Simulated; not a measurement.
# Ge2Hf2O8, a composed functional: a self-consistent calculation at fixed positions

Program: an electronic-structure code (development build), plane waves with its own PAW datasets. The cell is a slab in vacuum. It was generated, and needn't be a real material.

## Input

Lengths are in Å, energies in eV and positions fractional. Keys for the starting density, mixing and convergence are left out.

```yaml
crystal:
  lattice:
    - [4.878374, 0.0, 0.0]
    - [0.050313, -4.904251, 0.0]
    - [0.0, 0.0, 13.768983]
  atoms:
    - { symbol: Ge, position: [0.217841, 0.2167, 0.15821] }
    - { symbol: Ge, position: [0.703194, 0.207917, 0.365686] }
    - { symbol: Hf, position: [0.711303, 0.703856, 0.166427] }
    - { symbol: Hf, position: [0.203951, 0.669169, 0.347494] }
    - { symbol: O, position: [0.481502, 0.376576, 0.096669] }
    - { symbol: O, position: [0.52189, 0.476519, 0.28463] }
    - { symbol: O, position: [0.957251, 0.993039, 0.105461] }
    - { symbol: O, position: [0.880881, 0.915308, 0.293458] }
    - { symbol: O, position: [0.941676, 0.536979, 0.031119] }
    - { symbol: O, position: [0.391975, 0.923968, 0.236611] }
    - { symbol: O, position: [0.469336, 0.899887, 0.040594] }
    - { symbol: O, position: [0.036067, 0.455463, 0.225406] }
kpoints:
  mp_grid: { grid: [4, 4, 1], shift: [0.5, 0.5, 0.0] }
magnetization:
  spin_polarized: false
scf:
  occupations: { method: fermi_dirac }
  lower_state_search: "off"
hamiltonian:
  pseudopotentials: { kind: paw }
  xc: { exchange: { slater: 0.36, b88: 0.64 }, correlation: pbe }
basis:
  ecutwfc: 420
```

## Result

- Free energy: -44253.4261 eV per cell, -3687.7855 eV per atom (its zero depends on the PAW datasets)
- Energy extrapolated to zero smearing: -44253.2570 eV per cell
- Valence electrons: 128
- k-points at the start of the run: 8
- Spin: not polarised

Electrons near each atom are the smooth valence density's integral over a sphere (radii in Å: Ge 1.40, Hf 1.40, O 0.95). The spheres may overlap, only waves up to 11 Å⁻¹ are summed, and the values aren't ionic charges.

| Atom | Electrons |
|---|---|
| Ge 1 | 14.45 |
| Ge 2 | 12.97 |
| Hf 3 | 24.26 |
| Hf 4 | 24.05 |
| O 5 | 5.61 |
| O 6 | 5.77 |
| O 7 | 5.59 |
| O 8 | 5.70 |
| O 9 | 5.22 |
| O 10 | 5.69 |
| O 11 | 5.23 |
| O 12 | 5.81 |

Long-wave Fourier components of the smooth valence density, as its integral over the cell times exp(-iG·r), in electrons:

| h k l | d, Å | Re | Im |
|---|---|---|---|
| 0 0 1 | 13.769 | 16.5 | -97.0 |
| 0 0 2 | 6.885 | -33.9 | -10.2 |
| 0 1 0 | 4.904 | -11.6 | 20.6 |
| 1 0 0 | 4.878 | -0.90 | 1.79 |
| 0 1 1 | 4.620 | 18.8 | 11.2 |
| 0 1 -1 | 4.620 | -15.2 | -7.48 |
| 1 0 1 | 4.598 | -2.05 | 8.98 |
| 1 0 -1 | 4.598 | -2.90 | 7.66 |
| 0 0 3 | 4.590 | 5.71 | -12.6 |
| 0 1 2 | 3.994 | 3.86 | -14.5 |
| 0 1 -2 | 3.994 | 6.17 | -6.24 |
| 1 0 2 | 3.980 | 12.8 | 5.67 |
| 1 0 -2 | 3.980 | -12.9 | -2.35 |
| 1 1 0 | 3.476 | -4.62 | 6.33 |

This state isn't known to be the ground state.
